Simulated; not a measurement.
# Hg5O10, PBE: a self-consistent calculation at fixed positions

Program: an electronic-structure code (development build), plane waves with its own PAW datasets. The cell is a slab in vacuum. It was generated, and needn't be a real material.

## Input

Lengths are in Å, energies in eV and positions fractional. Keys for the starting density, mixing and convergence are left out.

```yaml
crystal:
  lattice:
    - [3.534688, 0.0, 0.0]
    - [-0.65329, -3.42997, 0.0]
    - [0.0, 0.0, 29.48383105]
  atoms:
    - { symbol: Hg, position: [0.104341, 0.135949, 0.27768655] }
    - { symbol: Hg, position: [0.311481, 0.343775, 0.38713819] }
    - { symbol: Hg, position: [0.608053, 0.585272, 0.5016388] }
    - { symbol: Hg, position: [0.843701, 0.845892, 0.60963112] }
    - { symbol: Hg, position: [0.082186, 0.117051, 0.72164402] }
    - { symbol: O, position: [0.500096, 0.533899, 0.24297595] }
    - { symbol: O, position: [0.739684, 0.699219, 0.35473903] }
    - { symbol: O, position: [0.995642, 0.005023, 0.46770272] }
    - { symbol: O, position: [0.258807, 0.218954, 0.58055645] }
    - { symbol: O, position: [0.463305, 0.533997, 0.69412649] }
    - { symbol: O, position: [0.707943, 0.731563, 0.30469555] }
    - { symbol: O, position: [0.927073, 0.997903, 0.41587814] }
    - { symbol: O, position: [0.22537, 0.176484, 0.52930347] }
    - { symbol: O, position: [0.451243, 0.409386, 0.6399177] }
    - { symbol: O, position: [0.676646, 0.672972, 0.75702405] }
kpoints:
  mp_grid: { grid: [5, 5, 1], shift: [0.5, 0.5, 0.0] }
magnetization:
  spin_polarized: false
scf:
  occupations: { method: fermi_dirac }
hamiltonian:
  pseudopotentials: { kind: paw }
  xc: pbe
basis:
  ecutwfc: 420
efield:
  axis: 3
  dipole_correction: true
```

## Result

- Free energy: -74709.8689 eV per cell, -4980.6579 eV per atom (its zero depends on the PAW datasets)
- Energy extrapolated to zero smearing: -74709.6964 eV per cell
- Valence electrons: 160
- k-points at the start of the run: 13
- Spin: not polarised

Electrons near each atom are the smooth valence density's integral over a sphere (radii in Å: Hg 1.40, O 0.95). The spheres may overlap, only waves up to 11 Å⁻¹ are summed, and the values aren't ionic charges.

| Atom | Electrons |
|---|---|
| Hg 1 | 18.71 |
| Hg 2 | 18.96 |
| Hg 3 | 18.73 |
| Hg 4 | 18.72 |
| Hg 5 | 18.62 |
| O 6 | 5.38 |
| O 7 | 5.64 |
| O 8 | 5.57 |
| O 9 | 5.64 |
| O 10 | 5.49 |
| O 11 | 5.63 |
| O 12 | 5.68 |
| O 13 | 5.65 |
| O 14 | 5.51 |
| O 15 | 5.33 |

Long-wave Fourier components of the smooth valence density, as its integral over the cell times exp(-iG·r), in electrons:

| h k l | d, Å | Re | Im |
|---|---|---|---|
| 0 0 1 | 29.484 | -90.4 | -0.48 |
| 0 0 2 | 14.742 | -16.9 | -0.24 |
| 0 0 3 | 9.828 | 28.1 | 1.64 |
| 0 0 4 | 7.371 | 17.5 | -2.48 |
| 0 0 5 | 5.897 | -14.3 | 2.47 |
| 0 0 6 | 4.914 | -20.9 | -1.89 |
| 0 0 7 | 4.212 | 8.29 | 0.70 |
| 0 0 8 | 3.686 | 42.4 | 0.79 |
| 1 0 0 | 3.472 | 6.61 | -4.01 |
| 1 0 1 | 3.448 | -6.57 | 1.10 |
| 1 0 -1 | 3.448 | 8.01 | -3.77 |
| 0 1 0 | 3.430 | 2.55 | -8.75 |
| 0 1 1 | 3.407 | -5.55 | 6.99 |
| 0 1 -1 | 3.407 | 8.70 | -3.42 |

This state isn't known to be the ground state.
